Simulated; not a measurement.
# Ca2Nd2Cd2As6, PBE: a self-consistent calculation at fixed positions

Program: an electronic-structure code (development build), plane waves with its own PAW datasets. The cell is a known structure type with other elements put in, then strained and with its atoms displaced. It was generated, and needn't be a real material.

## Input

Lengths are in Å, energies in eV and positions fractional. Keys for the starting density, mixing and convergence are left out.

```yaml
crystal:
  lattice:
    - [4.148167, 0.072651, -0.037005]
    - [1.941029, -7.319963, 0.082985]
    - [0.096841, 0.145021, -10.94125]
  atoms:
    - { symbol: Ca, position: [0.738132, 0.504971, 0.247592] }
    - { symbol: Ca, position: [0.238992, 0.490648, 0.745135] }
    - { symbol: Nd, position: [0.007727, 0.99168, 0.497103] }
    - { symbol: Nd, position: [0.988896, 0.019662, 0.007831] }
    - { symbol: Cd, position: [0.468843, 0.08501, 0.240032] }
    - { symbol: Cd, position: [0.524557, 0.914303, 0.747028] }
    - { symbol: As, position: [0.376164, 0.245709, 0.453499] }
    - { symbol: As, position: [0.588134, 0.764599, 0.948895] }
    - { symbol: As, position: [0.635998, 0.762346, 0.558497] }
    - { symbol: As, position: [0.370331, 0.250871, 0.054779] }
    - { symbol: As, position: [0.068106, 0.872402, 0.253051] }
    - { symbol: As, position: [0.954341, 0.11659, 0.756376] }
kpoints:
  mp_grid: { grid: [5, 3, 2], shift: [0.0, 0.5, 0.0] }
magnetization:
  spin_polarized: false
scf:
  occupations: { method: fermi_dirac }
  lower_state_search: "off"
hamiltonian:
  pseudopotentials: { kind: paw }
  xc: pbe
basis:
  ecutwfc: 420
```

## Result

- Free energy: -63944.7100 eV per cell, -5328.7258 eV per atom (its zero depends on the PAW datasets)
- Energy extrapolated to zero smearing: -63944.3530 eV per cell
- Valence electrons: 178
- k-points at the start of the run: 16
- Spin: not polarised

Electrons near each atom are the smooth valence density's integral over a sphere (radii in Å: Ca 1.40, Nd 1.40, Cd 1.40, As 1.40). The spheres may overlap, only waves up to 11 Å⁻¹ are summed, and the values aren't ionic charges.

| Atom | Electrons |
|---|---|
| Ca 1 | 8.22 |
| Ca 2 | 8.21 |
| Nd 3 | 11.68 |
| Nd 4 | 11.70 |
| Cd 5 | 19.05 |
| Cd 6 | 19.14 |
| As 7 | 14.04 |
| As 8 | 14.05 |
| As 9 | 14.24 |
| As 10 | 14.22 |
| As 11 | 14.16 |
| As 12 | 14.15 |

Long-wave Fourier components of the smooth valence density, as its integral over the cell times exp(-iG·r), in electrons:

| h k l | d, Å | Re | Im |
|---|---|---|---|
| 0 0 1 | 10.937 | 0.98 | -0.14 |
| 0 1 0 | 7.351 | 61.2 | -0.43 |
| 0 1 -1 | 6.177 | 17.2 | -3.41 |
| 0 1 1 | 6.027 | -15.6 | -2.24 |
| 0 0 2 | 5.468 | -13.6 | -4.72 |
| 0 1 -2 | 4.444 | -10.1 | -1.20 |
| 0 1 2 | 4.333 | -11.7 | -2.91 |
| 1 0 0 | 4.027 | -25.7 | -3.81 |
| 1 1 0 | 3.954 | -24.3 | -2.07 |
| 1 0 1 | 3.809 | -12.9 | -1.23 |
| 1 0 -1 | 3.750 | 8.33 | -1.28 |
| 1 1 1 | 3.729 | 19.1 | -5.18 |
| 1 1 -1 | 3.708 | -15.6 | -1.01 |
| 0 2 0 | 3.675 | -1.17 | 2.66 |

This state isn't known to be the ground state.
